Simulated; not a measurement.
# Pb4Br4F4, PBE: a self-consistent calculation at fixed positions

Program: an electronic-structure code (development build), plane waves with its own PAW datasets. The cell is strained, with displaced atoms. It was generated, and needn't be a real material.

## Input

Lengths are in Å, energies in eV and positions fractional. Keys for the starting density, mixing and convergence are left out.

```yaml
crystal:
  lattice:
    - [8.047462, -0.442626, -0.060445]
    - [-0.221313, 4.26219, 0.110216]
    - [3.968854, -0.021183, 7.738694]
  atoms:
    - { symbol: Pb, position: [0.402586, 0.508502, 0.209928] }
    - { symbol: Pb, position: [0.90171, 0.537901, 0.203649] }
    - { symbol: Pb, position: [0.326933, 0.000177, 0.813321] }
    - { symbol: Pb, position: [0.876141, 0.018218, 0.792801] }
    - { symbol: Br, position: [0.165271, 0.44554, 0.639177] }
    - { symbol: Br, position: [0.689718, 0.557542, 0.638997] }
    - { symbol: Br, position: [0.053886, 0.970001, 0.362829] }
    - { symbol: Br, position: [0.587849, 0.011074, 0.349426] }
    - { symbol: F, position: [0.223568, 0.480862, 0.997539] }
    - { symbol: F, position: [0.775047, 0.528024, 0.998274] }
    - { symbol: F, position: [0.010062, 0.988551, 0.983708] }
    - { symbol: F, position: [0.470048, 0.958905, 0.981379] }
kpoints:
  mp_grid: { grid: [3, 4, 3], shift: [0.0, 0.0, 0.0] }
magnetization:
  spin_polarized: false
scf:
  occupations: { method: fermi_dirac }
  lower_state_search: "off"
hamiltonian:
  pseudopotentials: { kind: paw }
  xc: pbe
basis:
  ecutwfc: 420
```

## Result

- Free energy: -61998.8912 eV per cell, -5166.5743 eV per atom (its zero depends on the PAW datasets)
- Energy extrapolated to zero smearing: -61998.8912 eV per cell
- Valence electrons: 112
- k-points at the start of the run: 19
- Spin: not polarised

Electrons near each atom are the smooth valence density's integral over a sphere (radii in Å: Pb 1.40, Br 1.40, F 0.96). The spheres may overlap, only waves up to 11 Å⁻¹ are summed, and the values aren't ionic charges.

| Atom | Electrons |
|---|---|
| Pb 1 | 11.70 |
| Pb 2 | 11.82 |
| Pb 3 | 11.83 |
| Pb 4 | 11.85 |
| Br 5 | 6.16 |
| Br 6 | 6.09 |
| Br 7 | 6.11 |
| Br 8 | 6.08 |
| F 9 | 6.67 |
| F 10 | 6.66 |
| F 11 | 6.71 |
| F 12 | 6.67 |

Long-wave Fourier components of the smooth valence density, as its integral over the cell times exp(-iG·r), in electrons:

| h k l | d, Å | Re | Im |
|---|---|---|---|
| 0 0 1 | 7.761 | 26.2 | 1.02 |
| 1 0 0 | 7.151 | 6.59 | -2.18 |
| 1 0 1 | 7.090 | 4.13 | -0.50 |
| 1 0 -1 | 4.367 | -0.52 | -6.40 |
| 1 0 2 | 4.326 | 3.19 | -2.09 |
| 0 1 0 | 4.239 | 0.59 | 4.67 |
| 2 0 1 | 4.007 | 0.42 | 2.09 |
| 0 0 2 | 3.880 | -9.47 | 4.59 |
| 1 -1 0 | 3.852 | 4.35 | -1.84 |
| 0 1 1 | 3.802 | 4.47 | 25.6 |
| 1 -1 1 | 3.758 | -3.04 | -0.45 |
| 0 1 -1 | 3.644 | -2.58 | -20.4 |
| 2 0 0 | 3.575 | 1.12 | 21.8 |
| 2 0 2 | 3.545 | -3.57 | -17.8 |

This state isn't known to be the ground state.
